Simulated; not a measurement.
# Sc3SnSi, HSE06: a self-consistent calculation at fixed positions

Program: an electronic-structure code (development build), plane waves with its own PAW datasets. The cell is a known structure type with other elements put in, at an estimated volume. It was generated, and needn't be a real material.

## Input

Lengths are in Å, energies in eV and positions fractional. Keys for the starting density, mixing and convergence are left out.

```yaml
crystal:
  lattice:
    - [4.755969, 0.0, 0.0]
    - [0.0, 4.755969, 0.0]
    - [0.0, 0.0, 4.755969]
  atoms:
    - { symbol: Sc, position: [0.0, 0.5, 0.5] }
    - { symbol: Sc, position: [0.5, 0.0, 0.5] }
    - { symbol: Sc, position: [0.5, 0.5, 0.0] }
    - { symbol: Sn, position: [0.0, 0.0, 0.0] }
    - { symbol: Si, position: [0.5, 0.5, 0.5] }
kpoints:
  mp_grid: { grid: [2, 2, 2], shift: [0, 0, 0] }
magnetization:
  spin_polarized: false
scf:
  occupations: { method: cold, width: 0.2717 }
hamiltonian:
  pseudopotentials: { kind: paw }
  xc: hse06
basis:
  ecutwfc: 420
```

## Result

The hybrid ran on the mesh above. Its free energy and density were then corrected to a 4×4×4 mesh, by adding the change that a PBE run showed between the two meshes.

- Free energy: -13074.4014 eV per cell, -2614.8803 eV per atom (its zero depends on the PAW datasets)
- Valence electrons: 51
- k-points at the start of the run: 4
- Spin: not polarised

Electrons near each atom are the smooth valence density's integral over a sphere (radii in Å: Sc 1.40, Sn 1.40, Si 1.40). The spheres may overlap, only waves up to 11 Å⁻¹ are summed, and the values aren't ionic charges.

| Atom | Electrons |
|---|---|
| Sc 1 | 9.68 |
| Sc 2 | 9.68 |
| Sc 3 | 9.68 |
| Sn 4 | 12.22 |
| Si 5 | 4.25 |

Long-wave Fourier components of the smooth valence density, as its integral over the cell times exp(-iG·r), in electrons:

| h k l | d, Å | Re | Im |
|---|---|---|---|
| 0 0 1 | 4.756 | -0.12 | 0.00 |
| 0 1 0 | 4.756 | -0.12 | 0.00 |
| 1 0 0 | 4.756 | -0.12 | 0.00 |
| 0 1 1 | 3.363 | 3.78 | 0.00 |
| 0 1 -1 | 3.363 | 3.78 | 0.00 |
| 1 0 1 | 3.363 | 3.78 | 0.00 |
| 1 0 -1 | 3.363 | 3.78 | 0.00 |
| 1 1 0 | 3.363 | 3.78 | 0.00 |
| 1 -1 0 | 3.363 | 3.78 | 0.00 |
| 1 1 1 | 2.746 | 24.0 | 0.00 |
| 1 1 -1 | 2.746 | 24.0 | 0.00 |
| 1 -1 1 | 2.746 | 24.0 | 0.00 |
| 1 -1 -1 | 2.746 | 24.0 | 0.00 |
| 0 0 2 | 2.378 | 21.8 | 0.00 |

This state isn't known to be the ground state.
